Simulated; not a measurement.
# FeAlF5PbBa3O, a composed functional: a self-consistent calculation at fixed positions

Program: an electronic-structure code (development build), plane waves with its own PAW datasets. The cell is a stack of two films. It was generated, and needn't be a real material.

## Input

Lengths are in Å, energies in eV and positions fractional. Keys for the starting density, mixing and convergence are left out.

```yaml
crystal:
  lattice:
    - [5.425293, -0.041506, 0.016368]
    - [0.058757, 5.330805, 0.089]
    - [0.029817, 0.16164, 9.787638]
  atoms:
    - { symbol: Fe, position: [0.60994, 0.9484, 0.24896], spin: 0.06 }
    - { symbol: Al, position: [0.109731, 0.473593, 0.259109] }
    - { symbol: F, position: [0.330508, 0.735224, 0.231274] }
    - { symbol: F, position: [0.869715, 0.226671, 0.263444] }
    - { symbol: F, position: [0.010301, 0.560465, 0.122399] }
    - { symbol: F, position: [0.324271, 0.257646, 0.166951] }
    - { symbol: F, position: [0.662411, 0.929971, 0.049336] }
    - { symbol: Pb, position: [0.422783, 0.991297, 0.504328] }
    - { symbol: Ba, position: [0.957113, 0.94076, 0.804419] }
    - { symbol: Ba, position: [0.950467, 0.480602, 0.505384] }
    - { symbol: Ba, position: [0.422316, 0.487788, 0.79842] }
    - { symbol: O, position: [0.956863, 0.465743, 0.808952] }
kpoints:
  mp_grid: { grid: [4, 4, 2], shift: [0.0, 0.5, 0.5] }
magnetization:
  spin_polarized: true
scf:
  occupations: { method: fermi_dirac }
  lower_state_search: "off"
hamiltonian:
  pseudopotentials: { kind: paw }
  xc:
    exchange: { pbe: { weight: 1.0, kappa: 1.032, mu: 0.1903 } }
    correlation: { lyp: 1.0 }
basis:
  ecutwfc: 420
```

## Result

- Free energy: -39217.4443 eV per cell, -3268.1204 eV per atom (its zero depends on the PAW datasets)
- Valence electrons: 104
- Spin: collinear
- Total spin moment of the cell: about -3.5 μB

Electrons near each atom are the smooth valence density's integral over a sphere (radii in Å: Fe 1.40, Al 1.40, F 0.96, Pb 1.40, Ba 1.40, O 0.95). The spheres may overlap, only waves up to 11 Å⁻¹ are summed, and the values aren't ionic charges. The spin moments are the program's own, from other spheres that don't overlap.

| Atom | Electrons | Spin moment, μB |
|---|---|---|
| Fe 1 | 15.34 | -3.19 |
| Al 2 | 4.96 | 0.02 |
| F 3 | 6.75 | -0.05 |
| F 4 | 6.74 | -0.03 |
| F 5 | 6.85 | 0.00 |
| F 6 | 6.70 | -0.02 |
| F 7 | 6.66 | -0.07 |
| Pb 8 | 12.11 | -0.01 |
| Ba 9 | 7.37 | -0.01 |
| Ba 10 | 7.47 | 0.07 |
| Ba 11 | 7.37 | -0.01 |
| O 12 | 5.58 | 0.02 |

Long-wave Fourier components of the smooth valence density, as its integral over the cell times exp(-iG·r), in electrons:

| h k l | d, Å | Re | Im |
|---|---|---|---|
| 0 0 1 | 9.783 | 0.99 | -21.6 |
| 1 0 0 | 5.425 | -5.56 | 3.21 |
| 0 1 0 | 5.329 | 10.1 | 3.37 |
| 0 0 2 | 4.892 | -22.4 | -6.30 |
| 1 0 1 | 4.756 | 8.23 | 17.1 |
| 0 1 1 | 4.746 | -5.00 | -11.8 |
| 1 0 -1 | 4.733 | 2.12 | -7.96 |
| 0 1 -1 | 4.616 | -5.97 | 17.2 |
| 1 1 0 | 3.808 | -27.1 | 4.32 |
| 1 -1 0 | 3.796 | -26.1 | 17.5 |
| 0 1 2 | 3.665 | 2.53 | 0.33 |
| 1 0 2 | 3.644 | -5.18 | 1.19 |
| 1 0 -2 | 3.623 | 3.91 | -6.28 |
| 1 1 1 | 3.582 | 3.36 | 27.8 |

This state isn't known to be the ground state.
